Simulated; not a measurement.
# Ga2P6, r2SCAN: a self-consistent calculation at fixed positions

Program: an electronic-structure code (development build), plane waves with its own PAW datasets. The cell is a known structure type with other elements put in, at an estimated volume. It was generated, and needn't be a real material.

## Input

Lengths are in Å, energies in eV and positions fractional. Keys for the starting density, mixing and convergence are left out.

```yaml
crystal:
  lattice:
    - [5.573529, 0.0, 0.0]
    - [-2.786765, 4.826819, 0.0]
    - [-2.786765, 1.60894, 4.81512]
  atoms:
    - { symbol: Ga, position: [0.0, 0.0, 0.0] }
    - { symbol: Ga, position: [0.5, 0.5, 0.5] }
    - { symbol: P, position: [0.1424, 0.6425, 0.2499] }
    - { symbol: P, position: [0.3575, 0.25, 0.2499] }
    - { symbol: P, position: [0.75, 0.8576, 0.2499] }
    - { symbol: P, position: [0.8576, 0.3575, 0.7501] }
    - { symbol: P, position: [0.6425, 0.75, 0.7501] }
    - { symbol: P, position: [0.25, 0.1424, 0.7501] }
kpoints:
  mp_grid: { grid: [4, 4, 4], shift: [0.0, 0.0, 0.5] }
magnetization:
  spin_polarized: false
scf:
  occupations: { method: fermi_dirac, width: 0.0206 }
  lower_state_search: "off"
hamiltonian:
  pseudopotentials: { kind: paw }
  xc: r2scan
basis:
  ecutwfc: 500
```

## Result

- Free energy: -12119.4423 eV per cell, -1514.9303 eV per atom (its zero depends on the PAW datasets)
- Energy extrapolated to zero smearing: -12119.4383 eV per cell
- Valence electrons: 56
- k-points at the start of the run: 12
- Spin: not polarised

Electrons near each atom are the smooth valence density's integral over a sphere (radii in Å: Ga 1.40, P 1.39). The spheres may overlap, only waves up to 11 Å⁻¹ are summed, and the values aren't ionic charges.

| Atom | Electrons |
|---|---|
| Ga 1 | 14.03 |
| Ga 2 | 14.02 |
| P 3 | 4.75 |
| P 4 | 4.75 |
| P 5 | 4.75 |
| P 6 | 4.75 |
| P 7 | 4.75 |
| P 8 | 4.75 |

Long-wave Fourier components of the smooth valence density, as its integral over the cell times exp(-iG·r), in electrons:

| h k l | d, Å | Re | Im |
|---|---|---|---|
| 0 1 1 | 4.013 | 23.8 | 0.00 |
| 1 0 -1 | 4.013 | 23.8 | 0.00 |
| 1 -1 0 | 4.013 | 23.8 | 0.00 |
| 0 1 -1 | 2.892 | 16.1 | 0.00 |
| 1 0 1 | 2.892 | 16.1 | 0.00 |
| 1 -1 -2 | 2.892 | 16.1 | 0.00 |
| 1 -2 -1 | 2.787 | 13.6 | 0.00 |
| 1 1 0 | 2.787 | 13.6 | 0.00 |
| 2 -1 -1 | 2.787 | 13.6 | 0.00 |
| 1 1 1 | 2.412 | 4.01 | 0.00 |
| 1 1 -1 | 2.412 | -4.02 | 0.00 |
| 1 -2 0 | 2.412 | 4.01 | 0.00 |
| 1 -2 -2 | 2.412 | -4.02 | 0.00 |
| 2 -1 0 | 2.412 | -4.02 | 0.00 |

This state isn't known to be the ground state.
